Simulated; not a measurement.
# Hg2La2, PBE: a self-consistent calculation at fixed positions

Program: an electronic-structure code (development build), plane waves with its own PAW datasets. The cell is strained, with displaced atoms. It was generated, and needn't be a real material.

## Input

Lengths are in Å, energies in eV and positions fractional. Keys for the starting density, mixing and convergence are left out.

```yaml
crystal:
  lattice:
    - [3.901168, -0.061849, -3.841628]
    - [-0.003273, 3.790491, 0.058576]
    - [3.955316, 0.055303, 3.895776]
  atoms:
    - { symbol: Hg, position: [0.095979, 0.011452, 0.955857] }
    - { symbol: Hg, position: [0.466617, 0.03075, 0.51123] }
    - { symbol: La, position: [0.98562, 0.496822, 0.539422] }
    - { symbol: La, position: [0.491802, 0.470317, 0.970302] }
kpoints:
  mp_grid: { grid: [4, 5, 3], shift: [0.0, 0.5, 0.0] }
magnetization:
  spin_polarized: false
scf:
  occupations: { method: fermi_dirac }
  lower_state_search: "off"
hamiltonian:
  pseudopotentials: { kind: paw }
  xc: pbe
basis:
  ecutwfc: 420
```

## Result

- Free energy: -40128.0438 eV per cell, -10032.0109 eV per atom (its zero depends on the PAW datasets)
- Energy extrapolated to zero smearing: -40127.9702 eV per cell
- Valence electrons: 62
- k-points at the start of the run: 31
- Spin: not polarised

Electrons near each atom are the smooth valence density's integral over a sphere (radii in Å: Hg 1.40, La 1.40). The spheres may overlap, only waves up to 11 Å⁻¹ are summed, and the values aren't ionic charges.

| Atom | Electrons |
|---|---|
| Hg 1 | 18.79 |
| Hg 2 | 18.69 |
| La 3 | 8.25 |
| La 4 | 8.32 |

Long-wave Fourier components of the smooth valence density, as its integral over the cell times exp(-iG·r), in electrons:

| h k l | d, Å | Re | Im |
|---|---|---|---|
| 0 0 1 | 5.550 | -0.51 | 9.35 |
| 1 0 0 | 5.473 | -2.69 | -13.1 |
| 1 0 1 | 3.928 | 17.8 | -3.21 |
| 1 0 -1 | 3.867 | 12.8 | -8.53 |
| 0 1 0 | 3.789 | 18.1 | -5.07 |
| 0 1 1 | 3.160 | 0.35 | 3.50 |
| 1 -1 0 | 3.150 | -0.78 | -12.5 |
| 0 1 -1 | 3.100 | -0.85 | -1.73 |
| 1 1 0 | 3.082 | -2.90 | -7.62 |
| 0 0 2 | 2.775 | 27.6 | 4.10 |
| 1 -1 -1 | 2.749 | 24.6 | -3.08 |
| 2 0 0 | 2.737 | 21.2 | -5.09 |
| 1 -1 1 | 2.730 | 28.4 | 0.46 |
| 1 1 1 | 2.724 | 28.2 | -4.15 |

This state isn't known to be the ground state.
